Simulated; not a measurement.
# Ti6C4Al2, r2SCAN: a self-consistent calculation at fixed positions

Program: an electronic-structure code (development build), plane waves with its own PAW datasets. The cell is strained, with displaced atoms. It was generated, and needn't be a real material.

## Input

Lengths are in Å, energies in eV and positions fractional. Keys for the starting density, mixing and convergence are left out.

```yaml
crystal:
  lattice:
    - [1.573806, 2.737922, 0.005051]
    - [-1.571484, 2.736582, 0.006823]
    - [-0.010809, 0.041798, 19.23774]
  atoms:
    - { symbol: Ti, position: [0.003257, 0.960539, 0.993439] }
    - { symbol: Ti, position: [0.980997, 0.022986, 0.489306] }
    - { symbol: C, position: [0.345149, 0.329588, 0.588832] }
    - { symbol: C, position: [0.764937, 0.653353, 0.066414] }
    - { symbol: C, position: [0.313761, 0.364134, 0.918418] }
    - { symbol: C, position: [0.612888, 0.620062, 0.424298] }
    - { symbol: Ti, position: [0.294445, 0.351642, 0.138684] }
    - { symbol: Ti, position: [0.70193, 0.58475, 0.635523] }
    - { symbol: Ti, position: [0.308061, 0.41073, 0.357139] }
    - { symbol: Ti, position: [0.758571, 0.579977, 0.868674] }
    - { symbol: Al, position: [0.954991, 0.992643, 0.251349] }
    - { symbol: Al, position: [0.065105, 0.873576, 0.75659] }
kpoints:
  mp_grid: { grid: [7, 7, 1], shift: [0.0, 0.0, 0.5] }
magnetization:
  spin_polarized: false
scf:
  occupations: { method: fermi_dirac }
  lower_state_search: "off"
hamiltonian:
  pseudopotentials: { kind: paw }
  xc: r2scan
basis:
  ecutwfc: 500
```

## Result

- Free energy: -17119.2906 eV per cell, -1426.6075 eV per atom (its zero depends on the PAW datasets)
- Energy extrapolated to zero smearing: -17119.2023 eV per cell
- Valence electrons: 94
- k-points at the start of the run: 25
- Spin: not polarised

Electrons near each atom are the smooth valence density's integral over a sphere (radii in Å: Ti 1.40, C 1.06, Al 1.40). The spheres may overlap, only waves up to 11 Å⁻¹ are summed, and the values aren't ionic charges.

| Atom | Electrons |
|---|---|
| Ti 1 | 11.07 |
| Ti 2 | 10.93 |
| C 3 | 3.87 |
| C 4 | 3.78 |
| C 5 | 4.05 |
| C 6 | 3.92 |
| Ti 7 | 10.93 |
| Ti 8 | 11.37 |
| Ti 9 | 11.16 |
| Ti 10 | 11.52 |
| Al 11 | 2.18 |
| Al 12 | 2.03 |

Long-wave Fourier components of the smooth valence density, as its integral over the cell times exp(-iG·r), in electrons:

| h k l | d, Å | Re | Im |
|---|---|---|---|
| 0 0 1 | 19.238 | 0.78 | -0.40 |
| 0 0 2 | 9.619 | 18.9 | 2.77 |
| 0 0 3 | 6.412 | 1.93 | 1.91 |
| 0 0 4 | 4.809 | -19.6 | 4.00 |
| 0 0 5 | 3.848 | -0.55 | -1.63 |
| 0 0 6 | 3.206 | 16.7 | 5.30 |
| 0 0 7 | 2.748 | -0.59 | -7.99 |
| 1 1 0 | 2.737 | -0.17 | 1.99 |
| 1 0 0 | 2.728 | 4.64 | 0.78 |
| 0 1 0 | 2.726 | -13.0 | -1.62 |
| 1 1 1 | 2.712 | 9.39 | 2.27 |
| 1 1 -1 | 2.708 | -20.0 | 2.68 |
| 1 0 1 | 2.702 | -11.7 | 1.07 |
| 1 0 -1 | 2.701 | 19.6 | -1.80 |

This state isn't known to be the ground state.
